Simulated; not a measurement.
# F2Er2C, a composed functional: a self-consistent calculation at fixed positions

Program: an electronic-structure code (development build), plane waves with its own PAW datasets. The cell is a known structure type with other elements put in, at an estimated volume. It was generated, and needn't be a real material.

## Input

Lengths are in Å, energies in eV and positions fractional. Keys for the starting density, mixing and convergence are left out.

```yaml
crystal:
  lattice:
    - [0.0, 0.0, 3.803386]
    - [4.043765, -2.711489, 1.901693]
    - [4.043765, 2.711489, -1.901693]
  atoms:
    - { symbol: F, position: [0.79, 0.71, 0.29] }
    - { symbol: F, position: [0.21, 0.29, 0.71] }
    - { symbol: Er, position: [0.5, 0.71218, 0.71218] }
    - { symbol: Er, position: [0.5, 0.28782, 0.28782] }
    - { symbol: C, position: [0.0, 0.0, 0.0] }
kpoints:
  mp_grid: { grid: [6, 4, 4], shift: [0.5, 0.5, 0.5] }
magnetization:
  spin_polarized: false
scf:
  occupations: { method: fermi_dirac }
  lower_state_search: standard
hamiltonian:
  pseudopotentials: { kind: paw }
  xc: { exchange: r2scan, correlation: pbesol }
basis:
  ecutwfc: 500
```

## Result

- Free energy: -26089.6207 eV per cell, -5217.9241 eV per atom (its zero depends on the PAW datasets)
- Valence electrons: 62
- Spin: not polarised

Electrons near each atom are the smooth valence density's integral over a sphere (radii in Å: F 0.96, Er 1.40, C 1.06). The spheres may overlap, only waves up to 11 Å⁻¹ are summed, and the values aren't ionic charges.

| Atom | Electrons |
|---|---|
| F 1 | 6.70 |
| F 2 | 6.70 |
| Er 3 | 19.88 |
| Er 4 | 19.88 |
| C 5 | 3.17 |

Long-wave Fourier components of the smooth valence density, as its integral over the cell times exp(-iG·r), in electrons:

| h k l | d, Å | Re | Im |
|---|---|---|---|
| 0 0 1 | 4.504 | -8.23 | 0.00 |
| 0 1 0 | 4.504 | -8.23 | 0.00 |
| 0 1 1 | 4.044 | -14.8 | 0.00 |
| 1 0 -1 | 3.442 | -1.49 | 0.00 |
| 1 1 0 | 3.442 | -1.49 | 0.00 |
| 1 0 0 | 3.114 | -24.4 | 0.00 |
| 1 1 -1 | 3.114 | -24.5 | 0.00 |
| 0 1 -1 | 2.712 | 20.0 | 0.00 |
| 1 0 -2 | 2.467 | 26.7 | 0.00 |
| 1 1 1 | 2.467 | 26.7 | 0.00 |
| 1 2 0 | 2.467 | 26.7 | 0.00 |
| 1 -1 -1 | 2.467 | 26.7 | 0.00 |
| 0 1 2 | 2.414 | 15.3 | 0.00 |
| 0 2 1 | 2.414 | 15.3 | 0.00 |

This state isn't known to be the ground state.
